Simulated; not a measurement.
# FeZrF6, r2SCAN +U: a self-consistent calculation at fixed positions

Program: an electronic-structure code (development build), plane waves with its own PAW datasets. The cell is a known structure type with other elements put in, at an estimated volume. It was generated, and needn't be a real material.

## Input

Lengths are in Å, energies in eV and positions fractional. Keys for the starting density, mixing and convergence are left out.

```yaml
crystal:
  lattice:
    - [5.40579416, 0.0, 0.0]
    - [-2.70289708, 4.68156048, 0.0]
    - [-2.70289708, 1.56051983, 4.60933418]
  atoms:
    - { symbol: Fe, position: [0.0, 0.0, 0.0] }
    - { symbol: Zr, position: [0.5, 0.5, 0.5] }
    - { symbol: F, position: [0.168, 0.249, 0.252] }
    - { symbol: F, position: [0.751, 0.667, 0.252] }
    - { symbol: F, position: [0.333, 0.832, 0.252] }
    - { symbol: F, position: [0.832, 0.751, 0.748] }
    - { symbol: F, position: [0.249, 0.333, 0.748] }
    - { symbol: F, position: [0.667, 0.168, 0.748] }
kpoints:
  mp_grid: { grid: [4, 4, 4], shift: [0.0, 0.0, 0.5] }
magnetization:
  spin_polarized: true
scf:
  occupations: { method: fermi_dirac, width: 0.0415 }
hamiltonian:
  pseudopotentials: { kind: paw }
  xc: r2scan
  hubbard:
    projectors: all-electron-ortho-atomic
    sites: [{ species: Fe, l: d, u_eff: 2.41 }]
basis:
  ecutwfc: 500
```

## Result

- Free energy: -13548.7089 eV per cell, -1693.5886 eV per atom (its zero depends on the PAW datasets)
- Energy extrapolated to zero smearing: -13548.7089 eV per cell
- Valence electrons: 70
- k-points at the start of the run: 32 (the crystal's symmetry wasn't imposed)
- Spin: collinear
- Total spin moment of the cell: about 4.0 μB

Electrons near each atom are the smooth valence density's integral over a sphere (radii in Å: Fe 1.40, Zr 1.40, F 0.96). The spheres may overlap, only waves up to 11 Å⁻¹ are summed, and the values aren't ionic charges. The spin moments are the program's own, from other spheres that don't overlap.

| Atom | Electrons | Spin moment, μB |
|---|---|---|
| Fe 1 | 15.71 | 3.45 |
| Zr 2 | 10.60 | 0.01 |
| F 3 | 6.81 | 0.03 |
| F 4 | 6.81 | 0.03 |
| F 5 | 6.81 | 0.03 |
| F 6 | 6.81 | 0.03 |
| F 7 | 6.81 | 0.03 |
| F 8 | 6.81 | 0.03 |

Eigenvalues of the Hubbard occupation matrices (spin up; spin down):

- Fe 1 3d: 0.99 0.99 1.00 1.00 1.00; 0.03 0.03 0.08 0.09 0.99

Long-wave Fourier components of the smooth valence density, as its integral over the cell times exp(-iG·r), in electrons:

| h k l | d, Å | Re | Im |
|---|---|---|---|
| 0 0 1 | 4.609 | 4.69 | 0.00 |
| 0 1 0 | 4.434 | 5.18 | 0.00 |
| 1 -1 -1 | 4.434 | 5.19 | 0.00 |
| 1 0 0 | 4.434 | 5.22 | 0.00 |
| 0 1 1 | 3.877 | 28.9 | 0.00 |
| 1 0 -1 | 3.877 | 28.8 | 0.00 |
| 1 -1 0 | 3.877 | 28.9 | 0.00 |
| 0 1 -1 | 2.781 | 8.33 | 0.00 |
| 1 -1 -2 | 2.781 | 8.35 | 0.00 |
| 1 0 1 | 2.781 | 8.48 | 0.00 |
| 1 1 0 | 2.703 | 3.05 | 0.00 |
| 1 -2 -1 | 2.703 | 2.99 | 0.00 |
| 2 -1 -1 | 2.703 | 3.04 | 0.00 |
| 0 1 2 | 2.381 | 5.42 | 0.00 |

This state isn't known to be the ground state.
